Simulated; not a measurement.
# Si2Cr2S2, r2SCANh: a self-consistent calculation at fixed positions

Program: an electronic-structure code (development build), plane waves with its own PAW datasets. The cell is a known structure type with other elements put in, at an estimated volume. It was generated, and needn't be a real material.

## Input

Lengths are in Å, energies in eV and positions fractional. Keys for the starting density, mixing and convergence are left out.

```yaml
crystal:
  lattice:
    - [3.438893, 0.0, 0.0]
    - [0.0, 3.438893, 0.0]
    - [0.0, 0.0, 7.620815]
  atoms:
    - { symbol: Si, position: [0.0, 0.0, 0.0] }
    - { symbol: Si, position: [0.5, 0.5, 0.0] }
    - { symbol: Cr, position: [0.0, 0.5, 0.277], spin: 3.0 }
    - { symbol: Cr, position: [0.5, 0.0, 0.723], spin: 3.0 }
    - { symbol: S, position: [0.0, 0.5, 0.622] }
    - { symbol: S, position: [0.5, 0.0, 0.378] }
kpoints:
  mp_grid: { grid: [3, 3, 1], shift: [0, 0, 0] }
magnetization:
  spin_polarized: true
scf:
  occupations: { method: fermi_dirac }
hamiltonian:
  pseudopotentials: { kind: paw }
  xc: r2scanh
basis:
  ecutwfc: 500
```

## Result

The hybrid ran on the mesh above. Its free energy and density were then corrected to a 5×5×3 mesh, by adding the change that an r2SCAN run showed between the two meshes.

- Free energy: -9854.4918 eV per cell, -1642.4153 eV per atom (its zero depends on the PAW datasets)
- Valence electrons: 48
- k-points at the start of the run: 3
- Spin: collinear
- Total spin moment of the cell: about 5.0 μB

Electrons near each atom are the smooth valence density's integral over a sphere (radii in Å: Si 1.40, Cr 1.40, S 1.32). The spheres may overlap, only waves up to 11 Å⁻¹ are summed, and the values aren't ionic charges. The spin moments are the program's own, from other spheres that don't overlap.

| Atom | Electrons | Spin moment, μB |
|---|---|---|
| Si 1 | 3.61 | -0.21 |
| Si 2 | 3.61 | -0.21 |
| Cr 3 | 13.20 | 2.99 |
| Cr 4 | 13.20 | 2.99 |
| S 5 | 5.38 | -0.31 |
| S 6 | 5.38 | -0.31 |

Long-wave Fourier components of the smooth valence density, as its integral over the cell times exp(-iG·r), in electrons:

| h k l | d, Å | Re | Im |
|---|---|---|---|
| 0 0 1 | 7.621 | -5.43 | 0.00 |
| 0 0 2 | 3.810 | -16.3 | 0.00 |
| 0 1 1 | 3.135 | 0.00 | 15.1 |
| 0 1 -1 | 3.135 | 0.00 | -15.1 |
| 1 0 1 | 3.135 | 0.00 | -15.1 |
| 1 0 -1 | 3.135 | 0.00 | 15.1 |
| 0 1 2 | 2.553 | 0.00 | -1.71 |
| 0 1 -2 | 2.553 | 0.00 | 1.71 |
| 1 0 2 | 2.553 | 0.00 | 1.71 |
| 1 0 -2 | 2.553 | 0.00 | -1.71 |
| 0 0 3 | 2.540 | 11.5 | 0.00 |
| 1 1 0 | 2.432 | -18.5 | 0.00 |
| 1 -1 0 | 2.432 | -18.5 | 0.00 |
| 1 1 1 | 2.317 | 5.26 | 0.00 |

This state isn't known to be the ground state. A hybrid can settle in a wrong state on a partly filled d or f shell, so these values are doubtful.
